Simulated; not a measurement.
# Au5PdCr2, r2SCAN: a self-consistent calculation at fixed positions

Program: an electronic-structure code (development build), plane waves with its own PAW datasets. The cell is a crystal's, with a point defect. It was generated, and needn't be a real material.

## Input

Lengths are in Å, energies in eV and positions fractional. Keys for the starting density, mixing and convergence are left out.

```yaml
crystal:
  lattice:
    - [4.105221, 0.001598, -4.109764]
    - [-0.005512, 4.119061, -0.00711]
    - [4.110227, -0.012622, 4.11477]
  atoms:
    - { symbol: Au, position: [0.189585, 0.531954, 0.8016] }
    - { symbol: Au, position: [0.848467, 0.432802, 0.184927] }
    - { symbol: Pd, position: [0.013905, 0.027269, 0.449932] }
    - { symbol: Au, position: [0.505636, 0.024546, 0.994352] }
    - { symbol: Au, position: [0.274909, 0.520222, 0.205821] }
    - { symbol: Au, position: [0.695297, 0.508757, 0.768574] }
    - { symbol: Cr, position: [0.99469, 0.889473, 0.031889] }
    - { symbol: Cr, position: [0.577783, 0.99141, 0.515699] }
kpoints:
  mp_grid: { grid: [3, 5, 3], shift: [0.5, 0.5, 0.0] }
magnetization:
  spin_polarized: false
scf:
  occupations: { method: cold, width: 0.0134 }
  lower_state_search: "off"
hamiltonian:
  pseudopotentials: { kind: paw }
  xc: r2scan
basis:
  ecutwfc: 500
```

## Result

- Free energy: -79559.8873 eV per cell, -9944.9859 eV per atom (its zero depends on the PAW datasets)
- Energy extrapolated to zero smearing: -79559.8874 eV per cell
- Valence electrons: 141
- k-points at the start of the run: 23
- Spin: not polarised

Electrons near each atom are the smooth valence density's integral over a sphere (radii in Å: Au 1.40, Pd 1.40, Cr 1.40). The spheres may overlap, only waves up to 11 Å⁻¹ are summed, and the values aren't ionic charges.

| Atom | Electrons |
|---|---|
| Au 1 | 18.09 |
| Au 2 | 18.31 |
| Pd 3 | 17.34 |
| Au 4 | 17.99 |
| Au 5 | 18.18 |
| Au 6 | 18.05 |
| Cr 7 | 13.90 |
| Cr 8 | 12.95 |

Long-wave Fourier components of the smooth valence density, as its integral over the cell times exp(-iG·r), in electrons:

| h k l | d, Å | Re | Im |
|---|---|---|---|
| 0 0 1 | 5.816 | 19.5 | -4.54 |
| 1 0 0 | 5.809 | 8.33 | 2.76 |
| 0 1 0 | 4.119 | -8.58 | 2.70 |
| 1 0 -1 | 4.112 | 1.07 | 8.29 |
| 1 0 1 | 4.108 | -8.14 | -18.4 |
| 0 1 -1 | 3.368 | -9.42 | 10.8 |
| 1 1 0 | 3.361 | 0.50 | 10.2 |
| 1 -1 0 | 3.359 | -13.6 | 3.79 |
| 0 1 1 | 3.354 | -20.9 | -0.56 |
| 1 1 -1 | 2.915 | -7.47 | 13.7 |
| 1 -1 1 | 2.913 | -6.73 | -8.87 |
| 0 0 2 | 2.908 | 0.26 | -2.71 |
| 1 -1 -1 | 2.905 | -18.4 | -10.8 |
| 1 1 1 | 2.905 | -6.68 | 2.20 |

This state isn't known to be the ground state.
